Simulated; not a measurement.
# Y2Sb2Pt2Ni, a composed functional: a self-consistent calculation at fixed positions

Program: an electronic-structure code (development build), plane waves with its own PAW datasets. The cell is a crystal's, with a point defect. It was generated, and needn't be a real material.

## Input

Lengths are in Å, energies in eV and positions fractional. Keys for the starting density, mixing and convergence are left out.

```yaml
crystal:
  lattice:
    - [-3.213557, 6.48868, 3.232321]
    - [3.284823, 0.02585, 3.251887]
    - [3.336504, 3.318729, -0.025831]
  atoms:
    - { symbol: "Y", position: [0.26378, 0.758171, 0.477658] }
    - { symbol: "Y", position: [0.73033, 0.209136, 0.515548] }
    - { symbol: Sb, position: [0.998603, 0.008505, 0.000937] }
    - { symbol: Sb, position: [0.479994, 0.495124, 0.987989] }
    - { symbol: Pt, position: [0.121245, 0.364473, 0.281548] }
    - { symbol: Pt, position: [0.600227, 0.900145, 0.270755] }
    - { symbol: Ni, position: [0.913932, 0.51001, 0.871848] }
kpoints:
  mp_grid: { grid: [3, 5, 5], shift: [0.5, 0.5, 0.5] }
magnetization:
  spin_polarized: false
scf:
  occupations: { method: gaussian, width: 0.0207 }
  lower_state_search: "off"
hamiltonian:
  pseudopotentials: { kind: paw }
  xc: { exchange: { rpw86: 0.76, pbe: 0.24 }, correlation: lda }
basis:
  ecutwfc: 420
```

## Result

- Free energy: -52246.8028 eV per cell, -7463.8290 eV per atom (its zero depends on the PAW datasets)
- Energy extrapolated to zero smearing: -52246.8028 eV per cell
- Valence electrons: 106
- k-points at the start of the run: 38
- Spin: not polarised

Electrons near each atom are the smooth valence density's integral over a sphere (radii in Å: Y 1.40, Sb 1.40, Pt 1.40, Ni 1.38). The spheres may overlap, only waves up to 11 Å⁻¹ are summed, and the values aren't ionic charges.

| Atom | Electrons |
|---|---|
| Y 1 | 9.20 |
| Y 2 | 9.14 |
| Sb 3 | 13.40 |
| Sb 4 | 13.36 |
| Pt 5 | 17.22 |
| Pt 6 | 17.31 |
| Ni 7 | 17.92 |

Long-wave Fourier components of the smooth valence density, as its integral over the cell times exp(-iG·r), in electrons:

| h k l | d, Å | Re | Im |
|---|---|---|---|
| 1 0 0 | 7.483 | 11.4 | 5.54 |
| 1 0 1 | 3.991 | 1.68 | 14.9 |
| 0 1 1 | 3.985 | -13.5 | -13.4 |
| 0 1 0 | 3.934 | -11.1 | -1.92 |
| 0 0 1 | 3.836 | 14.0 | -14.7 |
| 1 1 1 | 3.796 | 6.60 | 11.6 |
| 1 -1 0 | 3.757 | -8.18 | 19.7 |
| 2 0 0 | 3.741 | 19.3 | -9.81 |
| 1 -1 -1 | 3.292 | -5.57 | -4.46 |
| 2 0 1 | 3.274 | 2.58 | 17.2 |
| 1 1 0 | 3.260 | -6.04 | -5.23 |
| 1 0 -1 | 3.031 | 16.3 | -4.26 |
| 2 1 1 | 2.994 | 7.33 | -17.3 |
| 2 -1 0 | 2.977 | -0.46 | -16.7 |

This state isn't known to be the ground state.
